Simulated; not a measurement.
# RhLiO2, LDA: a self-consistent calculation at fixed positions

Program: an electronic-structure code (development build), plane waves with its own PAW datasets. The cell matches entry 1008161 of the Crystallography Open Database, at 0.985 times its volume per atom.

## Input

Lengths are in Å, energies in eV and positions fractional. Keys for the starting density, mixing and convergence are left out.

```yaml
crystal:
  lattice:
    - [1.50219523, 0.86729391, 4.74203241]
    - [-1.50219523, 0.86729391, 4.74203241]
    - [0.0, -1.73458782, 4.74203241]
  atoms:
    - { symbol: Rh, position: [0.0, 0.0, 0.0] }
    - { symbol: Li, position: [0.5, 0.5, 0.5] }
    - { symbol: O, position: [0.25, 0.25, 0.25] }
    - { symbol: O, position: [0.75, 0.75, 0.75] }
kpoints:
  mp_grid: { grid: [7, 7, 7], shift: [0.0, 0.0, 0.0] }
magnetization:
  spin_polarized: false
scf:
  occupations: { method: fermi_dirac }
  lower_state_search: "off"
hamiltonian:
  pseudopotentials: { kind: paw }
  xc: lda
basis:
  ecutwfc: 420
```

## Result

- Free energy: -7590.7459 eV per cell, -1897.6865 eV per atom (its zero depends on the PAW datasets)
- Energy extrapolated to zero smearing: -7590.7452 eV per cell
- Valence electrons: 32
- k-points at the start of the run: 44
- Spin: not polarised

Electrons near each atom are the smooth valence density's integral over a sphere (radii in Å: Rh 1.40, Li 1.40, O 0.95). The spheres may overlap, only waves up to 11 Å⁻¹ are summed, and the values aren't ionic charges.

| Atom | Electrons |
|---|---|
| Rh 1 | 16.52 |
| Li 2 | 3.41 |
| O 3 | 5.62 |
| O 4 | 5.62 |

Long-wave Fourier components of the smooth valence density, as its integral over the cell times exp(-iG·r), in electrons:

| h k l | d, Å | Re | Im |
|---|---|---|---|
| 1 1 1 | 4.742 | 11.4 | 0.00 |
| 0 0 1 | 2.559 | 7.47 | 0.00 |
| 0 1 0 | 2.559 | 7.47 | 0.00 |
| 1 0 0 | 2.559 | 7.47 | 0.00 |
| 0 1 1 | 2.443 | 2.88 | 0.00 |
| 1 0 1 | 2.443 | 2.88 | 0.00 |
| 1 1 0 | 2.443 | 2.88 | 0.00 |
| 2 2 2 | 2.371 | 2.84 | 0.00 |
| 1 1 2 | 2.100 | 15.0 | 0.00 |
| 1 2 1 | 2.100 | 15.0 | 0.00 |
| 2 1 1 | 2.100 | 15.0 | 0.00 |
| 2 1 2 | 1.920 | 4.90 | 0.00 |
| 2 2 1 | 1.920 | 4.90 | 0.00 |
| 1 2 2 | 1.920 | 4.90 | 0.00 |

This state isn't known to be the ground state.
